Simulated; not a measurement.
# Lu2Si2O7, r2SCAN: a self-consistent calculation at fixed positions

Program: an electronic-structure code (development build), plane waves with its own PAW datasets. The cell is strained, with displaced atoms. It was generated, and needn't be a real material.

## Input

Lengths are in Å, energies in eV and positions fractional. Keys for the starting density, mixing and convergence are left out.

```yaml
crystal:
  lattice:
    - [3.345653, 4.369993, -0.000845]
    - [3.336015, -4.362616, -0.146913]
    - [1.067805, -0.075124, -4.398605]
  atoms:
    - { symbol: Lu, position: [0.291725, 0.698535, 0.992378] }
    - { symbol: Lu, position: [0.700357, 0.320227, 0.01365] }
    - { symbol: Si, position: [0.231037, 0.191283, 0.627992] }
    - { symbol: Si, position: [0.773135, 0.786341, 0.429148] }
    - { symbol: O, position: [0.007198, 0.020842, 0.465728] }
    - { symbol: O, position: [0.392795, 0.376037, 0.300948] }
    - { symbol: O, position: [0.648248, 0.612364, 0.722729] }
    - { symbol: O, position: [0.370079, 0.066399, 0.782318] }
    - { symbol: O, position: [0.908782, 0.610881, 0.196998] }
    - { symbol: O, position: [0.616696, 0.897525, 0.205053] }
    - { symbol: O, position: [0.070627, 0.390456, 0.788726] }
kpoints:
  mp_grid: { grid: [4, 4, 4], shift: [0.5, 0.5, 0.5] }
magnetization:
  spin_polarized: false
scf:
  occupations: { method: cold, width: 0.0514 }
  lower_state_search: "off"
hamiltonian:
  pseudopotentials: { kind: paw }
  xc: r2scan
basis:
  ecutwfc: 500
```

## Result

- Free energy: -34760.7332 eV per cell, -3160.0667 eV per atom (its zero depends on the PAW datasets)
- Energy extrapolated to zero smearing: -34760.7332 eV per cell
- Valence electrons: 100
- k-points at the start of the run: 32
- Spin: not polarised

Electrons near each atom are the smooth valence density's integral over a sphere (radii in Å: Lu 1.40, Si 1.40, O 0.95). The spheres may overlap, only waves up to 11 Å⁻¹ are summed, and the values aren't ionic charges.

| Atom | Electrons |
|---|---|
| Lu 1 | 23.27 |
| Lu 2 | 23.47 |
| Si 3 | 8.23 |
| Si 4 | 8.10 |
| O 5 | 5.99 |
| O 6 | 5.96 |
| O 7 | 6.11 |
| O 8 | 6.22 |
| O 9 | 5.91 |
| O 10 | 5.97 |
| O 11 | 5.86 |

Long-wave Fourier components of the smooth valence density, as the integral over the cell of the density times exp(-iG·r), in electrons:

| h k l | d, Å | Re | Im |
|---|---|---|---|
| 1 0 0 | 5.218 | -11.9 | 0.78 |
| 0 1 0 | 5.165 | -16.4 | 1.09 |
| 0 0 1 | 4.372 | 35.3 | -1.07 |
| 1 -1 0 | 4.364 | -18.7 | -4.34 |
| 0 1 1 | 3.786 | -14.6 | 2.22 |
| 1 0 1 | 3.711 | -4.88 | 1.22 |
| 1 1 0 | 3.229 | 19.8 | -4.20 |
| 1 -1 -1 | 3.143 | -37.4 | -0.75 |
| 1 0 -1 | 3.079 | -19.8 | -0.05 |
| 1 -1 1 | 3.037 | -36.9 | -3.76 |
| 0 1 -1 | 3.018 | -19.0 | 2.63 |
| 1 1 1 | 2.991 | 39.0 | -3.75 |
| 2 -1 0 | 2.663 | 21.8 | 4.97 |
| 1 -2 0 | 2.642 | 25.2 | 5.33 |

This state isn't known to be the ground state.
